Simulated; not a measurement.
# Te2Ag6S6, r2SCAN: a self-consistent calculation at fixed positions

Program: an electronic-structure code (development build), plane waves with its own PAW datasets. The cell is a known structure type with other elements put in, then strained and with its atoms displaced. It was generated, and needn't be a real material.

## Input

Lengths are in Å, energies in eV and positions fractional. Keys for the starting density, mixing and convergence are left out.

```yaml
crystal:
  lattice:
    - [6.82868, -0.045612, -0.03388]
    - [-1.629215, 6.678364, -0.001408]
    - [-1.602854, -2.013469, 6.35604]
  atoms:
    - { symbol: Te, position: [0.116168, 0.103771, 0.119181] }
    - { symbol: Te, position: [0.586842, 0.591373, 0.593975] }
    - { symbol: Ag, position: [0.656681, 0.509787, 0.000673] }
    - { symbol: Ag, position: [0.008271, 0.641965, 0.519851] }
    - { symbol: Ag, position: [0.478251, 0.992547, 0.598608] }
    - { symbol: Ag, position: [0.992232, 0.131625, 0.459451] }
    - { symbol: Ag, position: [0.172839, 0.498884, 0.007955] }
    - { symbol: Ag, position: [0.535338, 0.021214, 0.17202] }
    - { symbol: S, position: [0.818164, 0.179183, 0.999409] }
    - { symbol: S, position: [0.990628, 0.801353, 0.185019] }
    - { symbol: S, position: [0.190274, 0.985058, 0.808791] }
    - { symbol: S, position: [0.702736, 0.279356, 0.493485] }
    - { symbol: S, position: [0.303892, 0.504829, 0.692014] }
    - { symbol: S, position: [0.504012, 0.674381, 0.280744] }
kpoints:
  mp_grid: { grid: [3, 3, 3], shift: [0.5, 0.5, 0.0] }
magnetization:
  spin_polarized: false
scf:
  occupations: { method: fermi_dirac }
  lower_state_search: "off"
hamiltonian:
  pseudopotentials: { kind: paw }
  xc: r2scan
basis:
  ecutwfc: 500
```

## Result

- Free energy: -65043.4372 eV per cell, -4645.9598 eV per atom (its zero depends on the PAW datasets)
- Energy extrapolated to zero smearing: -65043.3636 eV per cell
- Valence electrons: 182
- k-points at the start of the run: 14
- Spin: not polarised

Electrons near each atom are the smooth valence density's integral over a sphere (radii in Å: Te 1.40, Ag 1.40, S 1.32). The spheres may overlap, only waves up to 11 Å⁻¹ are summed, and the values aren't ionic charges.

| Atom | Electrons |
|---|---|
| Te 1 | 14.50 |
| Te 2 | 14.40 |
| Ag 3 | 18.02 |
| Ag 4 | 18.00 |
| Ag 5 | 17.96 |
| Ag 6 | 18.10 |
| Ag 7 | 18.06 |
| Ag 8 | 18.12 |
| S 9 | 5.47 |
| S 10 | 5.55 |
| S 11 | 5.43 |
| S 12 | 5.53 |
| S 13 | 5.57 |
| S 14 | 5.53 |

Long-wave Fourier components of the smooth valence density, as its integral over the cell times exp(-iG·r), in electrons:

| h k l | d, Å | Re | Im |
|---|---|---|---|
| 0 1 0 | 6.349 | 0.63 | -0.33 |
| 0 0 1 | 6.345 | -5.56 | -10.3 |
| 1 0 0 | 6.298 | -1.72 | -1.11 |
| 1 -1 0 | 5.402 | -5.29 | 2.38 |
| 0 1 -1 | 5.384 | -6.26 | 8.47 |
| 1 0 -1 | 5.380 | -7.48 | 0.66 |
| 1 -1 -1 | 4.126 | 1.86 | 3.26 |
| 1 -1 1 | 4.101 | 14.0 | 0.98 |
| 1 1 -1 | 4.084 | 1.25 | 0.75 |
| 0 1 1 | 3.929 | -23.4 | -28.4 |
| 1 0 1 | 3.906 | -2.92 | -16.6 |
| 1 1 0 | 3.899 | -6.04 | -15.9 |
| 1 -2 0 | 3.280 | -35.2 | 9.95 |
| 1 0 -2 | 3.269 | 27.5 | -16.5 |

This state isn't known to be the ground state.
